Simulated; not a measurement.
# Cs2Se2Ag2Cl2, PBE: a self-consistent calculation at fixed positions

Program: an electronic-structure code (development build), plane waves with its own PAW datasets. The cell is a known structure type with other elements put in, at an estimated volume. It was generated, and needn't be a real material.

## Input

Lengths are in Å, energies in eV and positions fractional. Keys for the starting density, mixing and convergence are left out.

```yaml
crystal:
  lattice:
    - [4.598842, 0.0, 0.0]
    - [2.299421, -7.454127, 0.0]
    - [0.0, 0.0, -7.271043]
  atoms:
    - { symbol: Cs, position: [0.39647, 0.20706, 0.25] }
    - { symbol: Cs, position: [0.60353, 0.79294, 0.75] }
    - { symbol: Se, position: [0.29755, 0.4049, 0.75] }
    - { symbol: Se, position: [0.70245, 0.5951, 0.25] }
    - { symbol: Ag, position: [0.88317, 0.23366, 0.75] }
    - { symbol: Ag, position: [0.11683, 0.76634, 0.25] }
    - { symbol: Cl, position: [0.0, 0.0, 0.5] }
    - { symbol: Cl, position: [0.0, 0.0, 0.0] }
kpoints:
  mp_grid: { grid: [4, 3, 3], shift: [0.0, 0.5, 0.0] }
magnetization:
  spin_polarized: false
scf:
  occupations: { method: fermi_dirac, width: 0.0147 }
  lower_state_search: "off"
hamiltonian:
  pseudopotentials: { kind: paw }
  xc: pbe
basis:
  ecutwfc: 420
```

## Result

- Free energy: -39625.3215 eV per cell, -4953.1652 eV per atom (its zero depends on the PAW datasets)
- Energy extrapolated to zero smearing: -39625.3196 eV per cell
- Valence electrons: 102
- k-points at the start of the run: 14
- Spin: not polarised

Electrons near each atom are the smooth valence density's integral over a sphere (radii in Å: Cs 1.40, Se 1.40, Ag 1.40, Cl 1.28). The spheres may overlap, only waves up to 11 Å⁻¹ are summed, and the values aren't ionic charges.

| Atom | Electrons |
|---|---|
| Cs 1 | 6.71 |
| Cs 2 | 6.71 |
| Se 3 | 14.83 |
| Se 4 | 14.83 |
| Ag 5 | 18.01 |
| Ag 6 | 18.01 |
| Cl 7 | 6.28 |
| Cl 8 | 6.28 |

Long-wave Fourier components of the smooth valence density, as its integral over the cell times exp(-iG·r), in electrons:

| h k l | d, Å | Re | Im |
|---|---|---|---|
| 0 1 0 | 7.454 | -4.65 | 0.00 |
| 0 1 1 | 5.205 | 36.6 | 0.00 |
| 0 1 -1 | 5.205 | -36.6 | 0.00 |
| 1 0 0 | 4.394 | 17.1 | 0.00 |
| 1 1 0 | 4.394 | 17.1 | 0.00 |
| 1 0 1 | 3.761 | -0.96 | 0.00 |
| 1 0 -1 | 3.761 | 0.96 | 0.00 |
| 1 1 1 | 3.761 | 0.96 | 0.00 |
| 1 1 -1 | 3.761 | -0.96 | 0.00 |
| 0 2 0 | 3.727 | -17.4 | 0.00 |
| 0 0 2 | 3.635 | -52.0 | 0.00 |
| 1 2 0 | 3.375 | 13.1 | 0.00 |
| 1 -1 0 | 3.375 | 13.1 | 0.00 |
| 0 2 1 | 3.317 | -19.8 | 0.00 |

This state isn't known to be the ground state.
